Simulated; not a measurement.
# HfGe6Fe6, PBE: a self-consistent calculation at fixed positions

Program: an electronic-structure code (development build), plane waves with its own PAW datasets. The cell is strained, with displaced atoms. It was generated, and needn't be a real material.

## Input

Lengths are in Å, energies in eV and positions fractional. Keys for the starting density, mixing and convergence are left out.

```yaml
crystal:
  lattice:
    - [2.416271, 4.178993, -0.002848]
    - [-2.414904, 4.178204, -0.004673]
    - [0.002924, -0.006958, 7.770357]
  atoms:
    - { symbol: Hf, position: [0.94806, 0.013719, 0.996344] }
    - { symbol: Ge, position: [0.29545, 0.355261, 0.536449] }
    - { symbol: Ge, position: [0.666639, 0.64887, 0.453663] }
    - { symbol: Ge, position: [0.300834, 0.360898, 0.021823] }
    - { symbol: Ge, position: [0.63703, 0.658204, 0.943127] }
    - { symbol: Ge, position: [0.034095, 0.016102, 0.366059] }
    - { symbol: Ge, position: [0.981641, 0.018708, 0.677842] }
    - { symbol: Fe, position: [0.430096, 0.545092, 0.217299] }
    - { symbol: Fe, position: [0.468235, 0.026194, 0.228083] }
    - { symbol: Fe, position: [0.951723, 0.498269, 0.224872] }
    - { symbol: Fe, position: [0.943926, 0.574531, 0.724551] }
    - { symbol: Fe, position: [0.473235, 0.022893, 0.750063] }
    - { symbol: Fe, position: [0.552657, 0.508621, 0.720529] }
kpoints:
  mp_grid: { grid: [4, 4, 3], shift: [0.0, 0.0, 0.0] }
magnetization:
  spin_polarized: false
scf:
  occupations: { method: fermi_dirac }
  lower_state_search: "off"
hamiltonian:
  pseudopotentials: { kind: paw }
  xc: pbe
basis:
  ecutwfc: 420
```

## Result

- Free energy: -68368.5220 eV per cell, -5259.1171 eV per atom (its zero depends on the PAW datasets)
- Energy extrapolated to zero smearing: -68368.2637 eV per cell
- Valence electrons: 206
- k-points at the start of the run: 26
- Spin: not polarised

Electrons near each atom are the smooth valence density's integral over a sphere (radii in Å: Hf 1.40, Ge 1.40, Fe 1.40). The spheres may overlap, only waves up to 11 Å⁻¹ are summed, and the values aren't ionic charges.

| Atom | Electrons |
|---|---|
| Hf 1 | 24.22 |
| Ge 2 | 13.73 |
| Ge 3 | 13.68 |
| Ge 4 | 14.22 |
| Ge 5 | 14.27 |
| Ge 6 | 13.35 |
| Ge 7 | 13.73 |
| Fe 8 | 16.75 |
| Fe 9 | 16.55 |
| Fe 10 | 16.74 |
| Fe 11 | 17.20 |
| Fe 12 | 16.84 |
| Fe 13 | 17.21 |

Long-wave Fourier components of the smooth valence density, as its integral over the cell times exp(-iG·r), in electrons:

| h k l | d, Å | Re | Im |
|---|---|---|---|
| 0 0 1 | 7.770 | 12.1 | 4.77 |
| 1 0 0 | 4.183 | -3.57 | 4.74 |
| 0 1 0 | 4.182 | -9.01 | 2.97 |
| 1 1 0 | 4.179 | -5.17 | -7.33 |
| 0 0 2 | 3.885 | -24.5 | -13.1 |
| 0 1 -1 | 3.685 | 12.1 | -3.11 |
| 1 0 -1 | 3.684 | 15.8 | 3.49 |
| 1 1 -1 | 3.683 | 9.39 | 6.96 |
| 1 0 1 | 3.683 | -9.41 | 3.66 |
| 0 1 1 | 3.680 | 6.51 | 1.50 |
| 1 1 1 | 3.678 | 6.70 | 8.23 |
| 0 1 -2 | 2.849 | 21.0 | -19.2 |
| 1 1 -2 | 2.848 | 0.12 | 6.14 |
| 1 0 -2 | 2.847 | 27.9 | -3.51 |

This state isn't known to be the ground state.
